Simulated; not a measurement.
# EuHSiNi, r2SCAN: a self-consistent calculation at fixed positions

Program: an electronic-structure code (development build), plane waves with its own PAW datasets. The cell is a known structure type with other elements put in, at an estimated volume. It was generated, and needn't be a real material.

## Input

Lengths are in Å, energies in eV and positions fractional. Keys for the starting density, mixing and convergence are left out.

```yaml
crystal:
  lattice:
    - [4.09154621, 0.0, 0.0]
    - [-2.04577311, 3.54338448, 0.0]
    - [0.0, 0.0, 5.01305992]
  atoms:
    - { symbol: Eu, position: [0.0, 0.0, 0.0], spin: -6.03 }
    - { symbol: H, position: [0.6667, 0.3333, 0.8759], spin: 0.6 }
    - { symbol: Si, position: [0.3333, 0.6667, 0.4555], spin: 0.6 }
    - { symbol: Ni, position: [0.6667, 0.3333, 0.5423], spin: 1.0 }
kpoints:
  mp_grid: { grid: [5, 5, 4], shift: [0.0, 0.0, 0.0] }
magnetization:
  spin_polarized: true
scf:
  occupations: { method: fermi_dirac }
  lower_state_search: "off"
hamiltonian:
  pseudopotentials: { kind: paw }
  xc: r2scan
basis:
  ecutwfc: 500
```

## Result

- Free energy: -15282.2279 eV per cell, -3820.5570 eV per atom (its zero depends on the PAW datasets)
- Valence electrons: 40
- Spin: collinear
- Total spin moment of the cell: about -7.3 μB

Electrons near each atom are the smooth valence density's integral over a sphere (radii in Å: Eu 1.40, H 0.66, Si 1.40, Ni 1.38). The spheres may overlap, only waves up to 11 Å⁻¹ are summed, and the values aren't ionic charges. The spin moments are the program's own, from other spheres that don't overlap.

| Atom | Electrons | Spin moment, μB |
|---|---|---|
| Eu 1 | 14.73 | -6.57 |
| H 2 | 0.68 | 0.01 |
| Si 3 | 3.22 | -0.03 |
| Ni 4 | 17.68 | -0.24 |

Long-wave Fourier components of the smooth valence density, as its integral over the cell times exp(-iG·r), in electrons:

| h k l | d, Å | Re | Im |
|---|---|---|---|
| 0 0 1 | 5.013 | -4.11 | 4.12 |
| 0 1 0 | 3.543 | 2.56 | -12.0 |
| 1 0 0 | 3.543 | 2.56 | 12.0 |
| 1 -1 0 | 3.543 | 2.55 | -12.0 |
| 0 1 1 | 2.893 | 19.7 | 8.09 |
| 0 1 -1 | 2.893 | 12.3 | 11.8 |
| 1 0 1 | 2.893 | 12.3 | -11.8 |
| 1 0 -1 | 2.893 | 19.7 | -8.09 |
| 1 -1 1 | 2.893 | 19.7 | 8.09 |
| 1 -1 -1 | 2.893 | 12.3 | 11.8 |
| 0 0 2 | 2.506 | 19.1 | -5.35 |
| 0 1 2 | 2.046 | -2.60 | -5.47 |
| 0 1 -2 | 2.046 | 5.97 | -10.4 |
| 1 0 2 | 2.046 | 5.97 | 10.4 |

This state isn't known to be the ground state.
